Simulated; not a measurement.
# HoNi5Mn2C2O6, PBE: a self-consistent calculation at fixed positions

Program: an electronic-structure code (development build), plane waves with its own PAW datasets. The cell is a stack of two films. It was generated, and needn't be a real material.

## Input

Lengths are in Å, energies in eV and positions fractional. Keys for the starting density, mixing and convergence are left out.

```yaml
crystal:
  lattice:
    - [4.872953, 0.006404, -0.005438]
    - [-2.442857, -4.83032, 0.011632]
    - [-0.010066, -0.016554, 8.932117]
  atoms:
    - { symbol: Ho, position: [0.125523, 0.825056, 0.291073] }
    - { symbol: Ni, position: [0.779521, 0.155714, 0.290927] }
    - { symbol: Ni, position: [0.435586, 0.48955, 0.279347] }
    - { symbol: Ni, position: [0.097333, 0.315913, 0.1044] }
    - { symbol: Ni, position: [0.625311, 0.326363, 0.100962] }
    - { symbol: Ni, position: [0.622144, 0.824955, 0.099972] }
    - { symbol: Mn, position: [0.080025, 0.543966, 0.764316] }
    - { symbol: Mn, position: [0.767109, 0.937412, 0.513674] }
    - { symbol: C, position: [0.441311, 0.242548, 0.648199] }
    - { symbol: C, position: [0.749686, 0.843263, 0.893949] }
    - { symbol: O, position: [0.699844, 0.238004, 0.638979] }
    - { symbol: O, position: [0.319542, 0.309239, 0.776697] }
    - { symbol: O, position: [0.238655, 0.187871, 0.507998] }
    - { symbol: O, position: [0.435852, 0.824057, 0.883174] }
    - { symbol: O, position: [0.825802, 0.774515, 0.7597] }
    - { symbol: O, position: [0.291701, 0.699009, 0.520523] }
kpoints:
  mp_grid: { grid: [4, 4, 2], shift: [0.0, 0.0, 0.0] }
magnetization:
  spin_polarized: false
scf:
  occupations: { method: fermi_dirac }
  lower_state_search: "off"
hamiltonian:
  pseudopotentials: { kind: paw }
  xc: pbe
basis:
  ecutwfc: 420
```

## Result

- Free energy: -52207.1052 eV per cell, -3262.9441 eV per atom (its zero depends on the PAW datasets)
- Energy extrapolated to zero smearing: -52206.3564 eV per cell
- Valence electrons: 185
- k-points at the start of the run: 20
- Spin: not polarised

Electrons near each atom are the smooth valence density's integral over a sphere (radii in Å: Ho 1.40, Ni 1.38, Mn 1.40, C 1.06, O 0.95). The spheres may overlap, only waves up to 11 Å⁻¹ are summed, and the values aren't ionic charges.

| Atom | Electrons |
|---|---|
| Ho 1 | 18.95 |
| Ni 2 | 17.89 |
| Ni 3 | 17.73 |
| Ni 4 | 17.78 |
| Ni 5 | 17.66 |
| Ni 6 | 17.93 |
| Mn 7 | 14.22 |
| Mn 8 | 14.37 |
| C 9 | 4.87 |
| C 10 | 4.30 |
| O 11 | 5.92 |
| O 12 | 5.71 |
| O 13 | 5.63 |
| O 14 | 5.67 |
| O 15 | 5.78 |
| O 16 | 5.46 |

Long-wave Fourier components of the smooth valence density, as its integral over the cell times exp(-iG·r), in electrons:

| h k l | d, Å | Re | Im |
|---|---|---|---|
| 0 0 1 | 8.932 | 7.30 | -42.5 |
| 0 1 0 | 4.827 | -2.27 | -5.68 |
| 0 0 2 | 4.466 | -29.6 | -22.6 |
| 1 -1 0 | 4.355 | 0.30 | 29.6 |
| 1 0 0 | 4.346 | -6.99 | 11.0 |
| 0 1 1 | 4.253 | -27.3 | -11.5 |
| 0 1 -1 | 4.240 | -5.66 | -0.72 |
| 1 -1 -1 | 3.920 | -8.51 | 12.7 |
| 1 -1 1 | 3.909 | 6.83 | 0.00 |
| 1 0 -1 | 3.908 | -16.6 | -3.74 |
| 1 0 1 | 3.907 | -1.69 | 15.3 |
| 0 1 2 | 3.284 | -2.57 | 6.97 |
| 0 1 -2 | 3.272 | 44.7 | -6.94 |
| 1 -1 -2 | 3.124 | 0.54 | 16.1 |

This state isn't known to be the ground state.
